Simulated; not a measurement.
# Li2Br4S2, r2SCAN: a self-consistent calculation at fixed positions

Program: an electronic-structure code (development build), plane waves with its own PAW datasets. The cell is a known structure type with other elements put in, then strained and with its atoms displaced. It was generated, and needn't be a real material.

## Input

Lengths are in Å, energies in eV and positions fractional. Keys for the starting density, mixing and convergence are left out.

```yaml
crystal:
  lattice:
    - [-0.072785, 4.093289, 0.090231]
    - [7.360031, -2.172734, -0.081287]
    - [0.036622, -0.158256, -7.230422]
  atoms:
    - { symbol: Li, position: [0.102891, 0.210674, 0.262618] }
    - { symbol: Li, position: [0.881805, 0.794756, 0.756796] }
    - { symbol: Br, position: [0.015423, 0.006638, 0.996404] }
    - { symbol: Br, position: [0.019109, 0.001567, 0.512116] }
    - { symbol: Br, position: [0.299129, 0.599596, 0.748248] }
    - { symbol: Br, position: [0.718469, 0.398768, 0.243117] }
    - { symbol: S, position: [0.636966, 0.256566, 0.741614] }
    - { symbol: S, position: [0.375885, 0.751704, 0.251746] }
kpoints:
  mp_grid: { grid: [5, 3, 3], shift: [0.5, 0.0, 0.5] }
magnetization:
  spin_polarized: false
scf:
  occupations: { method: fermi_dirac, width: 0.064 }
  lower_state_search: "off"
hamiltonian:
  pseudopotentials: { kind: paw }
  xc: r2scan
basis:
  ecutwfc: 500
```

## Result

- Free energy: -13393.6920 eV per cell, -1674.2115 eV per atom (its zero depends on the PAW datasets)
- Energy extrapolated to zero smearing: -13393.6261 eV per cell
- Valence electrons: 46
- k-points at the start of the run: 23
- Spin: not polarised

Electrons near each atom are the smooth valence density's integral over a sphere (radii in Å: Li 1.40, Br 1.40, S 1.32). The spheres may overlap, only waves up to 11 Å⁻¹ are summed, and the values aren't ionic charges.

| Atom | Electrons |
|---|---|
| Li 1 | 2.91 |
| Li 2 | 3.01 |
| Br 3 | 5.94 |
| Br 4 | 5.96 |
| Br 5 | 5.99 |
| Br 6 | 6.00 |
| S 7 | 4.67 |
| S 8 | 4.68 |

Long-wave Fourier components of the smooth valence density, as its integral over the cell times exp(-iG·r), in electrons:

| h k l | d, Å | Re | Im |
|---|---|---|---|
| 0 1 0 | 7.320 | 3.39 | -0.37 |
| 0 0 1 | 7.225 | -0.21 | 0.58 |
| 0 1 1 | 5.165 | -1.96 | 0.45 |
| 0 1 -1 | 5.120 | 1.68 | -0.21 |
| 1 -1 0 | 3.974 | 3.42 | -0.20 |
| 1 0 0 | 3.903 | 4.39 | -0.41 |
| 0 2 0 | 3.660 | -0.08 | 0.11 |
| 0 0 2 | 3.612 | -10.3 | -0.59 |
| 1 -1 -1 | 3.550 | 0.34 | -0.93 |
| 1 0 -1 | 3.492 | -0.01 | 0.29 |
| 1 -1 1 | 3.418 | -0.06 | 0.82 |
| 1 0 1 | 3.379 | -0.02 | 0.33 |
| 0 2 1 | 3.277 | 4.55 | 0.54 |
| 0 2 -1 | 3.253 | -3.94 | -0.40 |

This state isn't known to be the ground state.
